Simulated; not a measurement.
# YKTb2, r2SCAN +U: a self-consistent calculation at fixed positions

Program: an electronic-structure code (development build), plane waves with its own PAW datasets. The cell is a known structure type with other elements put in, then strained and with its atoms displaced. It was generated, and needn't be a real material.

## Input

Lengths are in Å, energies in eV and positions fractional. Keys for the starting density, mixing and convergence are left out.

```yaml
crystal:
  lattice:
    - [4.376356, 0.050994, -0.002687]
    - [-2.144016, 3.735644, 0.042633]
    - [-0.034315, -2.420944, 7.589295]
  atoms:
    - { symbol: "Y", position: [0.497291, 0.051773, 0.512513] }
    - { symbol: K, position: [0.014489, 0.012344, 0.996756] }
    - { symbol: Tb, position: [0.235463, 0.51276, 0.711031], spin: 6.0 }
    - { symbol: Tb, position: [0.800724, 0.556335, 0.298122], spin: 6.0 }
kpoints:
  mp_grid: { grid: [5, 5, 3], shift: [0.5, 0.0, 0.5] }
magnetization:
  spin_polarized: true
scf:
  occupations: { method: fermi_dirac }
hamiltonian:
  pseudopotentials: { kind: paw }
  xc: r2scan
  hubbard: { projectors: atomic, sites: [{ species: Tb, l: f, u_eff: 6.8 }] }
basis:
  ecutwfc: 500
```

## Result

- Free energy: -25311.6108 eV per cell, -6327.9027 eV per atom (its zero depends on the PAW datasets)
- Energy extrapolated to zero smearing: -25311.5464 eV per cell
- Valence electrons: 58
- k-points at the start of the run: 38
- Spin: collinear
- Total spin moment of the cell: about 14.2 μB

Electrons near each atom are the smooth valence density's integral over a sphere (radii in Å: Y 1.40, K 1.40, Tb 1.40). The spheres may overlap, only waves up to 11 Å⁻¹ are summed, and the values aren't ionic charges. The spin moments are the program's own, from other spheres that don't overlap.

| Atom | Electrons | Spin moment, μB |
|---|---|---|
| Y 1 | 9.24 | 0.43 |
| K 2 | 7.94 | 0.03 |
| Tb 3 | 16.85 | 6.39 |
| Tb 4 | 16.80 | 6.40 |

Long-wave Fourier components of the smooth valence density, as its integral over the cell times exp(-iG·r), in electrons:

| h k l | d, Å | Re | Im |
|---|---|---|---|
| 0 0 1 | 7.615 | -11.0 | 1.19 |
| 0 0 2 | 3.808 | -10.3 | 0.53 |
| 1 0 0 | 3.775 | 4.69 | -1.30 |
| 1 -1 0 | 3.702 | -2.05 | -2.47 |
| 0 1 -1 | 3.696 | 3.08 | 0.33 |
| 1 0 -1 | 3.613 | -13.7 | 2.15 |
| 0 1 0 | 3.595 | -13.3 | 3.06 |
| 1 -1 1 | 3.545 | -12.3 | -0.15 |
| 1 0 1 | 3.190 | 31.6 | -3.68 |
| 1 -1 -1 | 3.149 | 33.1 | 5.12 |
| 0 1 -2 | 3.109 | 31.4 | -4.89 |
| 0 1 1 | 2.936 | 9.04 | -0.51 |
| 1 0 -2 | 2.917 | 7.50 | -1.96 |
| 1 -1 2 | 2.878 | 12.8 | -0.18 |

This state isn't known to be the ground state. An open f shell has many self-consistent states, and a run often ends in a higher one.
